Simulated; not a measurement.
# B2MgO6, r2SCAN: a self-consistent calculation at fixed positions

Program: an electronic-structure code (development build), plane waves with its own PAW datasets. The cell is a crystal's, with a point defect. It was generated, and needn't be a real material.

## Input

Lengths are in Å, energies in eV and positions fractional. Keys for the starting density, mixing and convergence are left out.

```yaml
crystal:
  lattice:
    - [2.260481, 3.920056, -0.054441]
    - [-2.278806, 3.930636, -0.025528]
    - [-0.021528, -2.66103, 4.319159]
  atoms:
    - { symbol: B, position: [0.179517, 0.134151, 0.455908] }
    - { symbol: B, position: [0.826683, 0.880563, 0.54321] }
    - { symbol: Mg, position: [0.355796, 0.377736, 0.084248] }
    - { symbol: O, position: [0.57137, 0.980914, 0.730753] }
    - { symbol: O, position: [0.207675, 0.589237, 0.720846] }
    - { symbol: O, position: [0.958952, 0.205238, 0.736861] }
    - { symbol: O, position: [0.452921, 0.056438, 0.296731] }
    - { symbol: O, position: [0.827905, 0.443453, 0.28279] }
    - { symbol: O, position: [0.027899, 0.822668, 0.271579] }
kpoints:
  mp_grid: { grid: [5, 5, 4], shift: [0.0, 0.0, 0.0] }
magnetization:
  spin_polarized: false
scf:
  occupations: { method: cold, width: 0.0439 }
  lower_state_search: "off"
hamiltonian:
  pseudopotentials: { kind: paw }
  xc: r2scan
basis:
  ecutwfc: 500
```

## Result

- Free energy: -5642.7664 eV per cell, -626.9740 eV per atom (its zero depends on the PAW datasets)
- Energy extrapolated to zero smearing: -5642.7664 eV per cell
- Valence electrons: 52
- k-points at the start of the run: 51
- Spin: not polarised

Electrons near each atom are the smooth valence density's integral over a sphere (radii in Å: B 1.15, Mg 1.40, O 0.95). The spheres may overlap, only waves up to 11 Å⁻¹ are summed, and the values aren't ionic charges.

| Atom | Electrons |
|---|---|
| B 1 | 3.54 |
| B 2 | 3.73 |
| Mg 3 | 9.95 |
| O 4 | 5.66 |
| O 5 | 5.49 |
| O 6 | 5.59 |
| O 7 | 5.77 |
| O 8 | 5.59 |
| O 9 | 5.68 |

Long-wave Fourier components of the smooth valence density, as its integral over the cell times exp(-iG·r), in electrons:

| h k l | d, Å | Re | Im |
|---|---|---|---|
| 0 0 1 | 4.292 | -1.58 | -3.92 |
| 1 1 -1 | 3.776 | 0.88 | 4.03 |
| 0 1 0 | 3.766 | 0.90 | -6.00 |
| 1 0 0 | 3.729 | 0.58 | -5.38 |
| 1 0 -1 | 3.381 | -4.38 | -6.29 |
| 0 1 -1 | 3.358 | -6.38 | -7.04 |
| 1 1 0 | 3.321 | -4.82 | 8.79 |
| 1 1 -2 | 2.514 | -6.79 | 3.26 |
| 0 1 1 | 2.493 | -6.18 | -1.42 |
| 1 0 1 | 2.462 | -4.37 | -3.03 |
| 1 2 -1 | 2.272 | -2.08 | 0.69 |
| 1 -1 0 | 2.269 | -2.53 | 0.72 |
| 2 1 -1 | 2.262 | -1.78 | 0.29 |
| 1 0 -2 | 2.174 | 0.29 | -5.77 |

This state isn't known to be the ground state.
